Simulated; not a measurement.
# PCo, BLYP: a self-consistent calculation at fixed positions

Program: an electronic-structure code (development build), plane waves with its own PAW datasets. The system is an isolated atom, molecule or cluster in a periodic box.

## Input

Lengths are in Å, energies in eV and positions fractional. Keys for the starting density, mixing and convergence are left out.

```yaml
crystal:
  lattice:
    - [10.939115, 0.0, 0.0]
    - [0.0, 10.624211, 0.0]
    - [0.0, 0.0, 12.077065]
  atoms:
    - { symbol: P, position: [0.759627, 0.696814, 0.887848] }
    - { symbol: Co, position: [0.699927, 0.638434, 0.690831] }
kpoints:
  mp_grid: { grid: [1, 1, 1], shift: [0.0, 0.0, 0.0] }
magnetization:
  spin_polarized: false
scf:
  occupations: { method: gaussian, width: 0.0321 }
  lower_state_search: "off"
hamiltonian:
  pseudopotentials: { kind: paw }
  xc: blyp
basis:
  ecutwfc: 420
```

## Result

- Free energy: -5887.4661 eV per cell, -2943.7330 eV per atom (its zero depends on the PAW datasets)
- Energy extrapolated to zero smearing: -5887.4492 eV per cell
- Valence electrons: 22
- k-points at the start of the run: 1
- Spin: not polarised

Electrons near each atom are the smooth valence density's integral over a sphere (radii in Å: P 1.39, Co 1.39). The spheres may overlap, only waves up to 11 Å⁻¹ are summed, and the values aren't ionic charges.

| Atom | Electrons |
|---|---|
| P 1 | 3.81 |
| Co 2 | 15.86 |

Long-wave Fourier components of the smooth valence density, as its integral over the cell times exp(-iG·r), in electrons:

| h k l | d, Å | Re | Im |
|---|---|---|---|
| 0 0 1 | 12.077 | -2.30 | 18.6 |
| 1 0 0 | 10.939 | -4.77 | 20.3 |
| 0 1 0 | 10.624 | -12.1 | 16.9 |
| 1 0 1 | 8.108 | -15.2 | -6.64 |
| 1 0 -1 | 8.108 | 19.1 | 2.29 |
| 0 1 1 | 7.977 | -11.6 | -11.9 |
| 0 1 -1 | 7.977 | 16.7 | 9.29 |
| 1 1 0 | 7.621 | -12.6 | -14.7 |
| 1 -1 0 | 7.621 | 18.7 | -7.65 |
| 1 1 1 | 6.445 | 13.2 | -6.35 |
| 1 1 -1 | 6.445 | -13.0 | 14.1 |
| 1 -1 1 | 6.445 | 4.11 | 16.9 |
| 1 -1 -1 | 6.445 | -8.89 | -15.0 |
| 0 0 2 | 6.038 | -11.1 | -6.61 |

This state isn't known to be the ground state.
